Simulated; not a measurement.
# Ge2Lu2Au2, PBE +U: a self-consistent calculation at fixed positions

Program: an electronic-structure code (development build), plane waves with its own PAW datasets. The cell is strained, with displaced atoms. It was generated, and needn't be a real material.

## Input

Lengths are in Å, energies in eV and positions fractional. Keys for the starting density, mixing and convergence are left out.

```yaml
crystal:
  lattice:
    - [4.465494, 0.033614, 0.039376]
    - [-2.203636, 3.813781, -0.033383]
    - [0.063989, -0.025699, 7.203411]
  atoms:
    - { symbol: Ge, position: [0.350247, 0.726966, 0.303286] }
    - { symbol: Ge, position: [0.697599, 0.424228, 0.798763] }
    - { symbol: Lu, position: [0.019406, 0.020991, 0.990809] }
    - { symbol: Lu, position: [0.995593, 0.97431, 0.514119] }
    - { symbol: Au, position: [0.400629, 0.648896, 0.670297] }
    - { symbol: Au, position: [0.607306, 0.25127, 0.237852] }
kpoints:
  mp_grid: { grid: [5, 5, 3], shift: [0.5, 0.5, 0.0] }
magnetization:
  spin_polarized: false
scf:
  occupations: { method: fermi_dirac }
  lower_state_search: "off"
hamiltonian:
  pseudopotentials: { kind: paw }
  xc: pbe
  hubbard:
    projectors: all-electron-ortho-atomic
    sites: [{ species: Lu, l: f, u_eff: 2.37 }]
basis:
  ecutwfc: 420
```

## Result

- Free energy: -64354.4871 eV per cell, -10725.7478 eV per atom (its zero depends on the PAW datasets)
- Energy extrapolated to zero smearing: -64354.4674 eV per cell
- Valence electrons: 116
- k-points at the start of the run: 38
- Spin: not polarised

Electrons near each atom are the smooth valence density's integral over a sphere (radii in Å: Ge 1.40, Lu 1.40, Au 1.40). The spheres may overlap, only waves up to 11 Å⁻¹ are summed, and the values aren't ionic charges.

| Atom | Electrons |
|---|---|
| Ge 1 | 13.70 |
| Ge 2 | 13.36 |
| Lu 3 | 22.85 |
| Lu 4 | 23.03 |
| Au 5 | 18.20 |
| Au 6 | 18.23 |

Eigenvalues of the Hubbard occupation matrices (for one spin):

- Lu 3 4f: 1.00 1.00 1.00 1.00 1.00 1.00 1.00
- Lu 4 4f: 1.00 1.00 1.00 1.00 1.00 1.00 1.00

Long-wave Fourier components of the smooth valence density, as the integral over the cell of the density times exp(-iG·r), in electrons:

| h k l | d, Å | Re | Im |
|---|---|---|---|
| 0 0 1 | 7.202 | -7.32 | 1.41 |
| 1 0 0 | 3.883 | 6.35 | 0.30 |
| 1 -1 0 | 3.832 | 20.7 | -2.64 |
| 0 1 0 | 3.830 | 18.6 | 3.65 |
| 0 0 2 | 3.601 | -0.30 | -1.76 |
| 1 0 1 | 3.435 | 2.63 | 13.5 |
| 1 -1 1 | 3.410 | -3.20 | 6.47 |
| 1 0 -1 | 3.401 | 7.72 | 1.12 |
| 0 1 -1 | 3.392 | 9.39 | -4.80 |
| 0 1 1 | 3.372 | -6.44 | -27.4 |
| 1 -1 -1 | 3.357 | 5.97 | -26.0 |
| 1 0 2 | 2.656 | 46.1 | -3.45 |
| 1 -1 2 | 2.649 | 52.0 | -2.06 |
| 0 1 -2 | 2.633 | 38.8 | 3.76 |

This state isn't known to be the ground state.
